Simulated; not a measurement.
# Pd6Cm2, r2SCAN +U: a self-consistent calculation at fixed positions

Program: an electronic-structure code (development build), plane waves with its own PAW datasets. The cell is strained, with displaced atoms. It was generated, and needn't be a real material.

## Input

Lengths are in Å, energies in eV and positions fractional. Keys for the starting density, mixing and convergence are left out.

```yaml
crystal:
  lattice:
    - [4.123815, -0.016946, -4.286974]
    - [-0.002342, 4.175753, 0.014604]
    - [4.176408, 0.012261, 4.339567]
  atoms:
    - { symbol: Pd, position: [0.263267, 0.450296, 0.766159] }
    - { symbol: Pd, position: [0.73442, 0.443418, 0.247978] }
    - { symbol: Pd, position: [0.971846, 0.992826, 0.506542] }
    - { symbol: Pd, position: [0.491839, 0.014667, 0.006382] }
    - { symbol: Pd, position: [0.242519, 0.513437, 0.251086] }
    - { symbol: Pd, position: [0.7169, 0.547251, 0.747145] }
    - { symbol: Cm, position: [0.983498, 0.011774, 0.988689] }
    - { symbol: Cm, position: [0.488138, 0.957639, 0.487594] }
kpoints:
  mp_grid: { grid: [3, 4, 3], shift: [0.0, 0.0, 0.0] }
magnetization:
  spin_polarized: true
scf:
  occupations: { method: fermi_dirac }
hamiltonian:
  pseudopotentials: { kind: paw }
  xc: r2scan
  hubbard:
    projectors: all-electron-ortho-atomic
    sites: [{ species: Cm, l: f, u_eff: 5.67 }]
basis:
  ecutwfc: 500
```

## Result

- Free energy: -74318.4092 eV per cell, -9289.8012 eV per atom (its zero depends on the PAW datasets)
- Energy extrapolated to zero smearing: -74318.3771 eV per cell
- Valence electrons: 144
- k-points at the start of the run: 19
- Spin: collinear
- Total spin moment of the cell: about 14.2 μB

Electrons near each atom are the smooth valence density's integral over a sphere (radii in Å: Pd 1.40, Cm 1.40). The spheres may overlap, only waves up to 11 Å⁻¹ are summed, and the values aren't ionic charges. The spin moments are the program's own, from other spheres that don't overlap.

| Atom | Electrons | Spin moment, μB |
|---|---|---|
| Pd 1 | 17.33 | -0.03 |
| Pd 2 | 17.34 | -0.03 |
| Pd 3 | 17.29 | -0.03 |
| Pd 4 | 17.37 | -0.04 |
| Pd 5 | 17.32 | -0.03 |
| Pd 6 | 17.39 | -0.03 |
| Cm 7 | 15.41 | 6.85 |
| Cm 8 | 15.48 | 6.74 |

Long-wave Fourier components of the smooth valence density, as its integral over the cell times exp(-iG·r), in electrons:

| h k l | d, Å | Re | Im |
|---|---|---|---|
| 0 0 1 | 6.018 | 1.41 | -0.17 |
| 1 0 0 | 5.944 | -5.72 | 2.08 |
| 1 0 -1 | 4.313 | -3.37 | -2.09 |
| 0 1 0 | 4.176 | -1.91 | -2.27 |
| 1 0 1 | 4.150 | -3.81 | -2.83 |
| 0 1 1 | 3.437 | -3.81 | -5.56 |
| 1 -1 0 | 3.426 | 6.25 | 4.78 |
| 0 1 -1 | 3.424 | 2.26 | -6.29 |
| 1 1 0 | 3.408 | 2.32 | 1.09 |
| 1 -1 -1 | 3.010 | -3.75 | -19.4 |
| 0 0 2 | 3.009 | -4.33 | 2.72 |
| 1 1 -1 | 2.990 | -5.90 | 9.47 |
| 2 0 0 | 2.972 | -3.98 | 2.45 |
| 1 -1 1 | 2.945 | -4.44 | 14.6 |

This state isn't known to be the ground state. An open f shell has many self-consistent states, and a run often ends in a higher one.
